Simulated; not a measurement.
# OsNiO3, PBE0: a self-consistent calculation at fixed positions

Program: an electronic-structure code (development build), plane waves with its own PAW datasets. The cell is a known structure type with other elements put in, at an estimated volume. It was generated, and needn't be a real material.

## Input

Lengths are in Å, energies in eV and positions fractional. Keys for the starting density, mixing and convergence are left out.

```yaml
crystal:
  lattice:
    - [3.46107513, 0.0, 0.0]
    - [0.0, 3.46107513, 0.0]
    - [0.0, 0.0, 3.47682385]
  atoms:
    - { symbol: Os, position: [0.0, 0.0, 0.0], spin: 2.0 }
    - { symbol: Ni, position: [0.5, 0.5, 0.482], spin: -2.0 }
    - { symbol: O, position: [0.5, 0.5, 0.016] }
    - { symbol: O, position: [0.5, 0.0, 0.515] }
    - { symbol: O, position: [0.0, 0.5, 0.515] }
kpoints:
  mp_grid: { grid: [5, 5, 5], shift: [0, 0, 0] }
magnetization:
  spin_polarized: true
scf:
  occupations: { method: fermi_dirac }
hamiltonian:
  pseudopotentials: { kind: paw }
  xc: pbe0
basis:
  ecutwfc: 420
```

## Result

- Free energy: -18911.7273 eV per cell, -3782.3455 eV per atom (its zero depends on the PAW datasets)
- Energy extrapolated to zero smearing: -18911.7248 eV per cell
- Valence electrons: 52
- k-points at the start of the run: 18
- Spin: collinear
- Total spin moment of the cell: about 4.0 μB

Electrons near each atom are the smooth valence density's integral over a sphere (radii in Å: Os 1.40, Ni 1.38, O 0.95). The spheres may overlap, only waves up to 11 Å⁻¹ are summed, and the values aren't ionic charges. The spin moments are the program's own, from other spheres that don't overlap.

| Atom | Electrons | Spin moment, μB |
|---|---|---|
| Os 1 | 14.11 | 3.36 |
| Ni 2 | 21.32 | -0.82 |
| O 3 | 5.96 | 0.26 |
| O 4 | 5.93 | 0.26 |
| O 5 | 5.93 | 0.26 |

Long-wave Fourier components of the smooth valence density, as its integral over the cell times exp(-iG·r), in electrons:

| h k l | d, Å | Re | Im |
|---|---|---|---|
| 0 0 1 | 3.477 | -8.84 | -1.18 |
| 0 1 0 | 3.461 | -8.96 | 0.00 |
| 1 0 0 | 3.461 | -8.96 | 0.00 |
| 0 1 1 | 2.453 | 15.2 | 1.76 |
| 0 1 -1 | 2.453 | 15.2 | -1.76 |
| 1 0 1 | 2.453 | 15.2 | 1.76 |
| 1 0 -1 | 2.453 | 15.2 | -1.76 |
| 1 1 0 | 2.447 | 15.3 | 0.00 |
| 1 -1 0 | 2.447 | 15.3 | 0.00 |
| 1 1 1 | 2.001 | 3.99 | -2.08 |
| 1 1 -1 | 2.001 | 3.99 | 2.08 |
| 1 -1 1 | 2.001 | 3.99 | -2.08 |
| 1 -1 -1 | 2.001 | 3.99 | 2.08 |
| 0 0 2 | 1.738 | 20.1 | 0.65 |

This state isn't known to be the ground state.
